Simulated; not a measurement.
# Pb2I4, PBEsol: a self-consistent calculation at fixed positions

Program: an electronic-structure code (development build), plane waves with its own PAW datasets. The cell is strained, with displaced atoms. It was generated, and needn't be a real material.

## Input

Lengths are in Å, energies in eV and positions fractional. Keys for the starting density, mixing and convergence are left out.

```yaml
crystal:
  lattice:
    - [4.527516, -0.024918, -0.047725]
    - [-2.285337, 4.093376, 0.03049]
    - [-2.41713, 1.396204, 14.021591]
  atoms:
    - { symbol: Pb, position: [0.999438, 0.006346, 0.988576] }
    - { symbol: Pb, position: [0.459873, 0.444532, 0.514843] }
    - { symbol: I, position: [0.134896, 0.899747, 0.358346] }
    - { symbol: I, position: [0.940299, 0.158661, 0.623475] }
    - { symbol: I, position: [0.318705, 0.739162, 0.872128] }
    - { symbol: I, position: [0.732454, 0.301714, 0.131895] }
kpoints:
  mp_grid: { grid: [5, 5, 2], shift: [0.0, 0.5, 0.0] }
magnetization:
  spin_polarized: false
scf:
  occupations: { method: fermi_dirac }
  lower_state_search: "off"
hamiltonian:
  pseudopotentials: { kind: paw }
  xc: pbesol
basis:
  ecutwfc: 420
```

## Result

- Free energy: -53241.8638 eV per cell, -8873.6440 eV per atom (its zero depends on the PAW datasets)
- Energy extrapolated to zero smearing: -53241.8638 eV per cell
- Valence electrons: 96
- k-points at the start of the run: 26
- Spin: not polarised

Electrons near each atom are the smooth valence density's integral over a sphere (radii in Å: Pb 1.40, I 1.40). The spheres may overlap, only waves up to 11 Å⁻¹ are summed, and the values aren't ionic charges.

| Atom | Electrons |
|---|---|
| Pb 1 | 11.85 |
| Pb 2 | 11.91 |
| I 3 | 15.02 |
| I 4 | 15.16 |
| I 5 | 15.11 |
| I 6 | 15.03 |

Long-wave Fourier components of the smooth valence density, as its integral over the cell times exp(-iG·r), in electrons:

| h k l | d, Å | Re | Im |
|---|---|---|---|
| 0 0 1 | 13.993 | 0.47 | 0.58 |
| 0 0 2 | 6.997 | 19.1 | -0.72 |
| 0 0 3 | 4.664 | 0.71 | 9.35 |
| 0 1 0 | 4.060 | 12.6 | -6.11 |
| 0 1 1 | 4.008 | -0.47 | 5.36 |
| 1 -1 -1 | 3.966 | 8.53 | -1.80 |
| 1 0 0 | 3.917 | 13.3 | -5.93 |
| 1 -1 0 | 3.893 | 0.19 | 0.02 |
| 1 0 -1 | 3.885 | -6.45 | 6.48 |
| 0 1 -1 | 3.799 | 7.75 | 6.95 |
| 1 -1 -2 | 3.744 | 6.42 | 3.76 |
| 0 1 2 | 3.675 | -41.0 | 4.31 |
| 1 0 1 | 3.669 | 6.98 | 4.06 |
| 1 0 -2 | 3.590 | -35.1 | 3.32 |

This state isn't known to be the ground state.
